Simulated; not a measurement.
# Ni2H2, a composed functional: a self-consistent calculation at fixed positions

Program: an electronic-structure code (development build), plane waves with its own PAW datasets. The cell is a known structure type with other elements put in, then strained and with its atoms displaced. It was generated, and needn't be a real material.

## Input

Lengths are in Å, energies in eV and positions fractional. Keys for the starting density, mixing and convergence are left out.

```yaml
crystal:
  lattice:
    - [1.386083, 2.359503, 0.00254]
    - [-1.306217, 2.313392, 0.051973]
    - [-0.07884, 0.050197, 4.44897]
  atoms:
    - { symbol: Ni, position: [0.358276, 0.304298, 0.998017], spin: 2.0 }
    - { symbol: Ni, position: [0.668493, 0.696514, 0.47782], spin: 2.0 }
    - { symbol: H, position: [0.344245, 0.270914, 0.396776] }
    - { symbol: H, position: [0.667943, 0.655472, 0.872702] }
kpoints:
  mp_grid: { grid: [7, 8, 4], shift: [0, 0, 0] }
magnetization:
  spin_polarized: true
scf:
  occupations: { method: fermi_dirac }
hamiltonian:
  pseudopotentials: { kind: paw }
  xc: { preset: r2scan0, exx: 0.138 }
basis:
  ecutwfc: 500
```

## Result

- Free energy: -11718.4658 eV per cell, -2929.6165 eV per atom (its zero depends on the PAW datasets)
- Energy extrapolated to zero smearing: -11718.4584 eV per cell
- Valence electrons: 38
- k-points at the start of the run: 114
- Spin: collinear
- Total spin moment of the cell: about 0.6 μB

Electrons near each atom are the smooth valence density's integral over a sphere (radii in Å: Ni 1.38, H 0.66). The spheres may overlap, only waves up to 11 Å⁻¹ are summed, and the values aren't ionic charges. The spin moments are the program's own, from other spheres that don't overlap.

| Atom | Electrons | Spin moment, μB |
|---|---|---|
| Ni 1 | 17.94 | 0.73 |
| Ni 2 | 18.19 | -0.15 |
| H 3 | 0.87 | 0.01 |
| H 4 | 0.77 | -0.01 |

Long-wave Fourier components of the smooth valence density, as its integral over the cell times exp(-iG·r), in electrons:

| h k l | d, Å | Re | Im |
|---|---|---|---|
| 0 0 1 | 4.446 | 0.01 | -1.90 |
| 1 0 0 | 2.367 | -13.9 | 1.18 |
| 1 1 0 | 2.335 | -14.6 | 1.07 |
| 0 1 0 | 2.296 | -8.04 | -0.05 |
| 0 0 2 | 2.223 | 22.5 | 4.44 |
| 1 0 -1 | 2.107 | -2.43 | -18.0 |
| 1 1 1 | 2.088 | 0.82 | 17.8 |
| 0 1 1 | 2.077 | 0.73 | -19.5 |
| 1 0 1 | 2.072 | -0.56 | -16.5 |
| 1 1 -1 | 2.047 | 2.37 | 15.5 |
| 0 1 -1 | 2.005 | -1.19 | -19.4 |
| 1 0 -2 | 1.637 | -7.75 | 2.07 |
| 0 1 2 | 1.633 | -7.72 | -1.52 |
| 1 1 2 | 1.629 | -8.47 | -0.81 |

This state isn't known to be the ground state.
